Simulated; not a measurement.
# Sc6Al2, PBE: a self-consistent calculation at fixed positions

Program: an electronic-structure code (development build), plane waves with its own PAW datasets. The cell is a known structure type with other elements put in, at an estimated volume. It was generated, and needn't be a real material.

## Input

Lengths are in Å, energies in eV and positions fractional. Keys for the starting density, mixing and convergence are left out.

```yaml
crystal:
  lattice:
    - [3.146682, 5.450213, 0.0]
    - [-3.146682, 5.450213, 0.0]
    - [0.0, 0.0, 5.092341]
  atoms:
    - { symbol: Sc, position: [0.8333, 0.3334, 0.25] }
    - { symbol: Sc, position: [0.6666, 0.1667, 0.75] }
    - { symbol: Sc, position: [0.8333, 0.8333, 0.25] }
    - { symbol: Sc, position: [0.1667, 0.6666, 0.75] }
    - { symbol: Sc, position: [0.3334, 0.8333, 0.25] }
    - { symbol: Sc, position: [0.1667, 0.1667, 0.75] }
    - { symbol: Al, position: [0.3333, 0.3334, 0.25] }
    - { symbol: Al, position: [0.6666, 0.6667, 0.75] }
kpoints:
  mp_grid: { grid: [4, 4, 4], shift: [0.0, 0.0, 0.5] }
magnetization:
  spin_polarized: false
scf:
  occupations: { method: gaussian, width: 0.2978 }
  lower_state_search: "off"
hamiltonian:
  pseudopotentials: { kind: paw }
  xc: pbe
basis:
  ecutwfc: 420
```

## Result

- Free energy: -13892.1972 eV per cell, -1736.5247 eV per atom (its zero depends on the PAW datasets)
- Energy extrapolated to zero smearing: -13891.9467 eV per cell
- Valence electrons: 72
- k-points at the start of the run: 14
- Spin: not polarised

Electrons near each atom are the smooth valence density's integral over a sphere (radii in Å: Sc 1.40, Al 1.40). The spheres may overlap, only waves up to 11 Å⁻¹ are summed, and the values aren't ionic charges.

| Atom | Electrons |
|---|---|
| Sc 1 | 9.53 |
| Sc 2 | 9.53 |
| Sc 3 | 9.53 |
| Sc 4 | 9.53 |
| Sc 5 | 9.53 |
| Sc 6 | 9.53 |
| Al 7 | 2.01 |
| Al 8 | 2.01 |

Long-wave Fourier components of the smooth valence density, as its integral over the cell times exp(-iG·r), in electrons:

| h k l | d, Å | Re | Im |
|---|---|---|---|
| 0 1 0 | 5.450 | 7.12 | 0.00 |
| 1 0 0 | 5.450 | 7.12 | 0.00 |
| 1 1 0 | 5.450 | 7.13 | 0.00 |
| 0 1 1 | 3.721 | 11.0 | 0.00 |
| 0 1 -1 | 3.721 | -11.0 | 0.00 |
| 1 0 1 | 3.721 | 11.0 | 0.00 |
| 1 0 -1 | 3.721 | -11.0 | 0.00 |
| 1 1 1 | 3.721 | -11.0 | 0.00 |
| 1 1 -1 | 3.721 | 11.0 | 0.00 |
| 1 -1 0 | 3.147 | -11.7 | 0.00 |
| 1 2 0 | 3.147 | -11.7 | 0.00 |
| 2 1 0 | 3.147 | -11.7 | 0.00 |
| 0 2 0 | 2.725 | -17.6 | 0.00 |
| 2 0 0 | 2.725 | -17.6 | 0.00 |

This state isn't known to be the ground state.
